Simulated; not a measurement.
# Se4S2Yb3, r2SCAN: a self-consistent calculation at fixed positions

Program: an electronic-structure code (development build), plane waves with its own PAW datasets. The cell is a known structure type with other elements put in, at an estimated volume. It was generated, and needn't be a real material.

## Input

Lengths are in Å, energies in eV and positions fractional. Keys for the starting density, mixing and convergence are left out.

```yaml
crystal:
  lattice:
    - [0.0, 4.25351, 0.0]
    - [4.25351, 0.0, 0.0]
    - [2.126755, 2.126755, -10.418948]
  atoms:
    - { symbol: Se, position: [0.9201, 0.4201, 0.1598] }
    - { symbol: Se, position: [0.4201, 0.9201, 0.1598] }
    - { symbol: Se, position: [0.0799, 0.5799, 0.8402] }
    - { symbol: Se, position: [0.5799, 0.0799, 0.8402] }
    - { symbol: S, position: [0.1913, 0.1913, 0.6174] }
    - { symbol: S, position: [0.8087, 0.8087, 0.3826] }
    - { symbol: Yb, position: [0.0, 0.0, 0.0] }
    - { symbol: Yb, position: [0.34054, 0.34054, 0.31892] }
    - { symbol: Yb, position: [0.65946, 0.65946, 0.68108] }
kpoints:
  mp_grid: { grid: [4, 4, 2], shift: [0.5, 0.5, 0.5] }
magnetization:
  spin_polarized: false
scf:
  occupations: { method: fermi_dirac }
  lower_state_search: standard
hamiltonian:
  pseudopotentials: { kind: paw }
  xc: r2scan
basis:
  ecutwfc: 500
```

## Result

- Free energy: -65150.8218 eV per cell, -7238.9802 eV per atom (its zero depends on the PAW datasets)
- Energy extrapolated to zero smearing: -65150.6148 eV per cell
- Valence electrons: 148
- k-points at the start of the run: 10
- Spin: not polarised

Electrons near each atom are the smooth valence density's integral over a sphere (radii in Å: Se 1.40, S 1.32, Yb 1.40). The spheres may overlap, only waves up to 11 Å⁻¹ are summed, and the values aren't ionic charges.

| Atom | Electrons |
|---|---|
| Se 1 | 15.23 |
| Se 2 | 15.23 |
| Se 3 | 15.23 |
| Se 4 | 15.23 |
| S 5 | 5.21 |
| S 6 | 5.21 |
| Yb 7 | 22.39 |
| Yb 8 | 22.08 |
| Yb 9 | 22.08 |

Long-wave Fourier components of the smooth valence density, as its integral over the cell times exp(-iG·r), in electrons:

| h k l | d, Å | Re | Im |
|---|---|---|---|
| 0 0 1 | 10.419 | 28.4 | 0.00 |
| 0 0 2 | 5.210 | -28.6 | 0.00 |
| 0 1 0 | 4.168 | 1.45 | 0.00 |
| 0 1 1 | 4.168 | 1.45 | 0.00 |
| 1 0 0 | 4.168 | 1.45 | 0.00 |
| 1 0 1 | 4.168 | 1.45 | 0.00 |
| 0 1 2 | 3.627 | 47.8 | 0.00 |
| 0 1 -1 | 3.627 | 47.8 | 0.00 |
| 1 0 2 | 3.627 | 47.8 | 0.00 |
| 1 0 -1 | 3.627 | 47.8 | 0.00 |
| 0 0 3 | 3.473 | 8.68 | 0.00 |
| 1 1 1 | 3.008 | 10.7 | 0.00 |
| 1 -1 0 | 3.008 | 10.7 | 0.00 |
| 0 1 3 | 2.977 | 12.0 | 0.00 |

This state isn't known to be the ground state.
